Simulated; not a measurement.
# Cs2Cd2Br6, r2SCAN: a self-consistent calculation at fixed positions

Program: an electronic-structure code (development build), plane waves with its own PAW datasets. The cell is disordered. It was generated, and needn't be a real material.

## Input

Lengths are in Å, energies in eV and positions fractional. Keys for the starting density, mixing and convergence are left out.

```yaml
crystal:
  lattice:
    - [7.828634, -1.264292, 0.445978]
    - [-0.188025, 7.562848, 1.904351]
    - [-0.811306, 0.845358, 6.420765]
  atoms:
    - { symbol: Cs, position: [0.071019, 0.570188, 0.864827] }
    - { symbol: Cs, position: [0.582204, 0.626462, 0.707154] }
    - { symbol: Cd, position: [0.906916, 0.836169, 0.255876] }
    - { symbol: Cd, position: [0.444024, 0.855307, 0.0643] }
    - { symbol: Br, position: [0.436254, 0.190101, 0.611549] }
    - { symbol: Br, position: [0.22703, 0.148429, 0.960139] }
    - { symbol: Br, position: [0.248411, 0.492633, 0.391077] }
    - { symbol: Br, position: [0.814516, 0.128251, 0.824877] }
    - { symbol: Br, position: [0.716884, 0.324898, 0.32357] }
    - { symbol: Br, position: [0.281081, 0.940355, 0.405694] }
kpoints:
  mp_grid: { grid: [3, 3, 3], shift: [0.5, 0.5, 0.0] }
magnetization:
  spin_polarized: false
scf:
  occupations: { method: methfessel_paxton, width: 0.0778 }
  lower_state_search: "off"
hamiltonian:
  pseudopotentials: { kind: paw }
  xc: r2scan
basis:
  ecutwfc: 500
```

## Result

- Free energy: -44669.6291 eV per cell, -4466.9629 eV per atom (its zero depends on the PAW datasets)
- Energy extrapolated to zero smearing: -44669.6312 eV per cell
- Valence electrons: 100
- k-points at the start of the run: 14
- Spin: not polarised

Electrons near each atom are the smooth valence density's integral over a sphere (radii in Å: Cs 1.40, Cd 1.40, Br 1.40). The spheres may overlap, only waves up to 11 Å⁻¹ are summed, and the values aren't ionic charges.

| Atom | Electrons |
|---|---|
| Cs 1 | 6.68 |
| Cs 2 | 6.68 |
| Cd 3 | 18.51 |
| Cd 4 | 18.45 |
| Br 5 | 5.95 |
| Br 6 | 6.01 |
| Br 7 | 6.04 |
| Br 8 | 6.03 |
| Br 9 | 5.96 |
| Br 10 | 6.08 |

Long-wave Fourier components of the smooth valence density, as the integral over the cell of the density times exp(-iG·r), in electrons:

| h k l | d, Å | Re | Im |
|---|---|---|---|
| 1 0 0 | 7.831 | -6.40 | -4.60 |
| 0 1 0 | 7.178 | 16.1 | 19.8 |
| 0 0 1 | 6.064 | 10.3 | -15.5 |
| 0 1 1 | 5.770 | 30.3 | -2.11 |
| 1 -1 0 | 5.712 | -3.63 | -1.96 |
| 1 -1 -1 | 4.999 | -3.92 | 17.1 |
| 1 1 0 | 4.952 | -4.64 | 0.35 |
| 1 0 -1 | 4.865 | -7.11 | 4.96 |
| 1 0 1 | 4.727 | -1.25 | -11.3 |
| 1 1 1 | 4.357 | 0.25 | -16.7 |
| 0 1 -1 | 3.979 | -6.94 | 21.1 |
| 2 0 0 | 3.916 | 6.92 | 21.5 |
| 0 2 1 | 3.735 | 31.7 | 10.9 |
| 2 -1 0 | 3.664 | 19.1 | 2.05 |

This state isn't known to be the ground state.
